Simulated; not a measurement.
# Ga2, a composed functional: a self-consistent calculation at fixed positions

Program: an electronic-structure code (development build), plane waves with its own PAW datasets. The system is an isolated atom, molecule or cluster in a periodic box.

## Input

Lengths are in Å, energies in eV and positions fractional. Keys for the starting density, mixing and convergence are left out.

```yaml
crystal:
  lattice:
    - [13.206793, 0.0, 0.0]
    - [0.0, 9.419679, 0.0]
    - [0.0, 0.0, 11.702557]
  atoms:
    - { symbol: Ga, position: [0.161718, 0.404953, 0.016917] }
    - { symbol: Ga, position: [0.005706, 0.446672, 0.109695] }
kpoints:
  mp_grid: { grid: [1, 1, 1], shift: [0.0, 0.0, 0.0] }
magnetization:
  spin_polarized: false
scf:
  occupations: { method: fermi_dirac }
  lower_state_search: "off"
hamiltonian:
  pseudopotentials: { kind: paw }
  xc: { exchange: { b88: 0.18, slater: 0.82 }, correlation: pbe }
basis:
  ecutwfc: 420
```

## Result

- Free energy: -7382.1970 eV per cell, -3691.0985 eV per atom (its zero depends on the PAW datasets)
- Energy extrapolated to zero smearing: -7382.0173 eV per cell
- Valence electrons: 26
- k-points at the start of the run: 1
- Spin: not polarised

Electrons near each atom are the smooth valence density's integral over a sphere (radii in Å: Ga 1.40). The spheres may overlap, only waves up to 11 Å⁻¹ are summed, and the values aren't ionic charges.

| Atom | Electrons |
|---|---|
| Ga 1 | 11.69 |
| Ga 2 | 11.69 |

Long-wave Fourier components of the smooth valence density, as its integral over the cell times exp(-iG·r), in electrons:

| h k l | d, Å | Re | Im |
|---|---|---|---|
| 1 0 0 | 13.207 | 19.4 | -11.2 |
| 0 0 1 | 11.703 | 22.2 | -9.33 |
| 0 1 0 | 9.420 | -21.9 | -11.0 |
| 1 0 1 | 8.759 | 14.5 | -19.2 |
| 1 0 -1 | 8.759 | 17.4 | -2.24 |
| 1 1 0 | 7.669 | -22.6 | 1.35 |
| 1 -1 0 | 7.669 | -10.8 | 16.5 |
| 0 1 1 | 7.338 | -21.8 | -1.50 |
| 0 1 -1 | 7.338 | -15.4 | -18.0 |
| 2 0 0 | 6.603 | 6.57 | -11.5 |
| 1 1 1 | 6.414 | -21.0 | 10.3 |
| 1 1 -1 | 6.414 | -17.6 | -6.20 |
| 1 -1 1 | 6.414 | -3.99 | 21.8 |
| 1 -1 -1 | 6.414 | -12.0 | 8.09 |

This state isn't known to be the ground state.
